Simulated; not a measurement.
# Cu2S4, r2SCAN: a self-consistent calculation at fixed positions

Program: an electronic-structure code (development build), plane waves with its own PAW datasets. The cell is a known structure type with other elements put in, at an estimated volume. It was generated, and needn't be a real material.

## Input

Lengths are in Å, energies in eV and positions fractional. Keys for the starting density, mixing and convergence are left out.

```yaml
crystal:
  lattice:
    - [1.57684717, 2.7311797, 0.0]
    - [-3.15369434, 5.4623594, 0.0]
    - [-1.57684717, 0.91039019, 6.09780921]
  atoms:
    - { symbol: Cu, position: [0.0, 0.0, 0.0] }
    - { symbol: Cu, position: [0.0, 0.5, 0.0] }
    - { symbol: S, position: [0.25, 0.25, 0.75] }
    - { symbol: S, position: [0.25, 0.75, 0.75] }
    - { symbol: S, position: [0.417, 0.083, 0.251] }
    - { symbol: S, position: [0.417, 0.583, 0.251] }
kpoints:
  mp_grid: { grid: [7, 4, 3], shift: [0.5, 0.5, 0.0] }
magnetization:
  spin_polarized: true
scf:
  occupations: { method: gaussian, width: 0.0608 }
hamiltonian:
  pseudopotentials: { kind: paw }
  xc: r2scan
basis:
  ecutwfc: 500
```

## Result

- Free energy: -16883.5257 eV per cell, -2813.9209 eV per atom (its zero depends on the PAW datasets)
- Energy extrapolated to zero smearing: -16883.5203 eV per cell
- Valence electrons: 62
- k-points at the start of the run: 42
- Spin: collinear, with every site's spin moment under 0.01 μB

Electrons near each atom are the smooth valence density's integral over a sphere (radii in Å: Cu 1.40, S 1.32). The spheres may overlap, only waves up to 11 Å⁻¹ are summed, and the values aren't ionic charges.

| Atom | Electrons |
|---|---|
| Cu 1 | 18.89 |
| Cu 2 | 18.89 |
| S 3 | 5.14 |
| S 4 | 5.14 |
| S 5 | 5.13 |
| S 6 | 5.13 |

Long-wave Fourier components of the smooth valence density, as the integral over the cell of the density times exp(-iG·r), in electrons:

| h k l | d, Å | Re | Im |
|---|---|---|---|
| 0 0 1 | 6.098 | 35.1 | 0.00 |
| 0 0 2 | 3.049 | 18.7 | 0.07 |
| 1 0 0 | 2.701 | 24.0 | -6.24 |
| 1 2 0 | 2.701 | 24.0 | 6.22 |
| 0 2 1 | 2.701 | 24.0 | -6.24 |
| 0 2 0 | 2.617 | 25.2 | -3.38 |
| 1 0 -1 | 2.617 | 25.2 | -3.39 |
| 1 2 1 | 2.617 | 25.2 | 3.37 |
| 1 2 -1 | 2.345 | 26.8 | -2.40 |
| 1 0 1 | 2.345 | 26.8 | 2.43 |
| 0 2 2 | 2.345 | 26.8 | 2.42 |
| 0 2 -1 | 2.189 | 26.2 | 3.38 |
| 1 0 -2 | 2.189 | 26.2 | 3.39 |
| 1 2 2 | 2.189 | 26.2 | -3.37 |

This state isn't known to be the ground state.
